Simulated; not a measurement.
# Pb3Y, PBE: a self-consistent calculation at fixed positions

Program: an electronic-structure code (development build), plane waves with its own PAW datasets. The cell is disordered. It was generated, and needn't be a real material.

## Input

Lengths are in Å, energies in eV and positions fractional. Keys for the starting density, mixing and convergence are left out.

```yaml
crystal:
  lattice:
    - [5.194227, 0.036077, -0.79824]
    - [-0.259351, 4.304497, -1.043589]
    - [-0.758582, -0.718561, 5.638976]
  atoms:
    - { symbol: Pb, position: [0.895664, 0.116988, 0.49542] }
    - { symbol: Pb, position: [0.126996, 0.956977, 0.051606] }
    - { symbol: Pb, position: [0.667521, 0.430606, 0.022862] }
    - { symbol: "Y", position: [0.427444, 0.641059, 0.517242] }
kpoints:
  mp_grid: { grid: [4, 4, 4], shift: [0.5, 0.5, 0.0] }
magnetization:
  spin_polarized: false
scf:
  occupations: { method: fermi_dirac }
  lower_state_search: "off"
hamiltonian:
  pseudopotentials: { kind: paw }
  xc: pbe
basis:
  ecutwfc: 420
```

## Result

- Free energy: -39568.5285 eV per cell, -9892.1321 eV per atom (its zero depends on the PAW datasets)
- Energy extrapolated to zero smearing: -39568.4883 eV per cell
- Valence electrons: 53
- k-points at the start of the run: 32
- Spin: not polarised

Electrons near each atom are the smooth valence density's integral over a sphere (radii in Å: Pb 1.40, Y 1.40). The spheres may overlap, only waves up to 11 Å⁻¹ are summed, and the values aren't ionic charges.

| Atom | Electrons |
|---|---|
| Pb 1 | 12.07 |
| Pb 2 | 12.06 |
| Pb 3 | 12.06 |
| Y 4 | 8.79 |

Long-wave Fourier components of the smooth valence density, as its integral over the cell times exp(-iG·r), in electrons:

| h k l | d, Å | Re | Im |
|---|---|---|---|
| 0 0 1 | 5.126 | 2.30 | -4.52 |
| 1 0 0 | 5.004 | 3.66 | 4.78 |
| 1 0 -1 | 4.295 | 0.74 | 1.24 |
| 0 1 0 | 4.132 | 3.36 | -2.67 |
| 0 1 -1 | 4.008 | -2.15 | 1.97 |
| 1 -1 0 | 3.401 | 7.63 | -1.77 |
| 1 1 -1 | 3.325 | 1.82 | -2.71 |
| 1 0 1 | 3.135 | -0.41 | -2.84 |
| 1 1 0 | 3.007 | 24.7 | -10.9 |
| 1 -1 1 | 2.963 | -1.94 | -26.7 |
| 0 1 1 | 2.763 | -2.36 | -1.83 |
| 1 -1 -1 | 2.721 | 4.44 | -22.1 |
| 0 1 -2 | 2.653 | 0.19 | -0.99 |
| 1 0 -2 | 2.630 | 3.62 | 4.39 |

This state isn't known to be the ground state.
